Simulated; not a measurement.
# FMn3N, r2SCAN: a self-consistent calculation at fixed positions

Program: an electronic-structure code (development build), plane waves with its own PAW datasets. The cell is disordered. It was generated, and needn't be a real material.

## Input

Lengths are in Å, energies in eV and positions fractional. Keys for the starting density, mixing and convergence are left out.

```yaml
crystal:
  lattice:
    - [3.4062, 0.995094, 0.798348]
    - [-0.128587, 3.904781, 0.739942]
    - [0.017984, 0.396319, 4.279033]
  atoms:
    - { symbol: F, position: [0.369765, 0.02238, 0.072584] }
    - { symbol: Mn, position: [0.530158, 0.737896, 0.505831] }
    - { symbol: Mn, position: [0.857374, 0.214785, 0.916668] }
    - { symbol: Mn, position: [0.18745, 0.562156, 0.140984] }
    - { symbol: "N", position: [0.430856, 0.217207, 0.658058] }
kpoints:
  mp_grid: { grid: [5, 5, 5], shift: [0.5, 0.0, 0.0] }
magnetization:
  spin_polarized: false
scf:
  occupations: { method: fermi_dirac }
  lower_state_search: "off"
hamiltonian:
  pseudopotentials: { kind: paw }
  xc: r2scan
basis:
  ecutwfc: 500
```

## Result

- Free energy: -12897.3403 eV per cell, -2579.4681 eV per atom (its zero depends on the PAW datasets)
- Energy extrapolated to zero smearing: -12897.1908 eV per cell
- Valence electrons: 57
- k-points at the start of the run: 63
- Spin: not polarised

Electrons near each atom are the smooth valence density's integral over a sphere (radii in Å: F 0.96, Mn 1.40, N 1.02). The spheres may overlap, only waves up to 11 Å⁻¹ are summed, and the values aren't ionic charges.

| Atom | Electrons |
|---|---|
| F 1 | 6.88 |
| Mn 2 | 14.68 |
| Mn 3 | 14.86 |
| Mn 4 | 14.60 |
| N 5 | 4.78 |

Long-wave Fourier components of the smooth valence density, as its integral over the cell times exp(-iG·r), in electrons:

| h k l | d, Å | Re | Im |
|---|---|---|---|
| 0 0 1 | 4.059 | 9.15 | -2.09 |
| 0 1 0 | 3.723 | -2.72 | 0.20 |
| 1 0 0 | 3.432 | -6.81 | -4.97 |
| 0 1 1 | 3.109 | 11.4 | -8.77 |
| 1 0 1 | 2.899 | 4.54 | -4.72 |
| 1 1 0 | 2.868 | 2.00 | -5.03 |
| 1 1 1 | 2.813 | 13.1 | 12.7 |
| 0 1 -1 | 2.483 | -7.84 | -19.5 |
| 1 0 -1 | 2.410 | 24.5 | -2.42 |
| 1 -1 0 | 2.279 | -11.1 | 14.7 |
| 1 1 -1 | 2.049 | -0.70 | 2.57 |
| 0 0 2 | 2.030 | 11.5 | -6.49 |
| 1 -1 -1 | 1.999 | -12.6 | -3.82 |
| 1 1 2 | 1.990 | 10.2 | -3.19 |

This state isn't known to be the ground state.
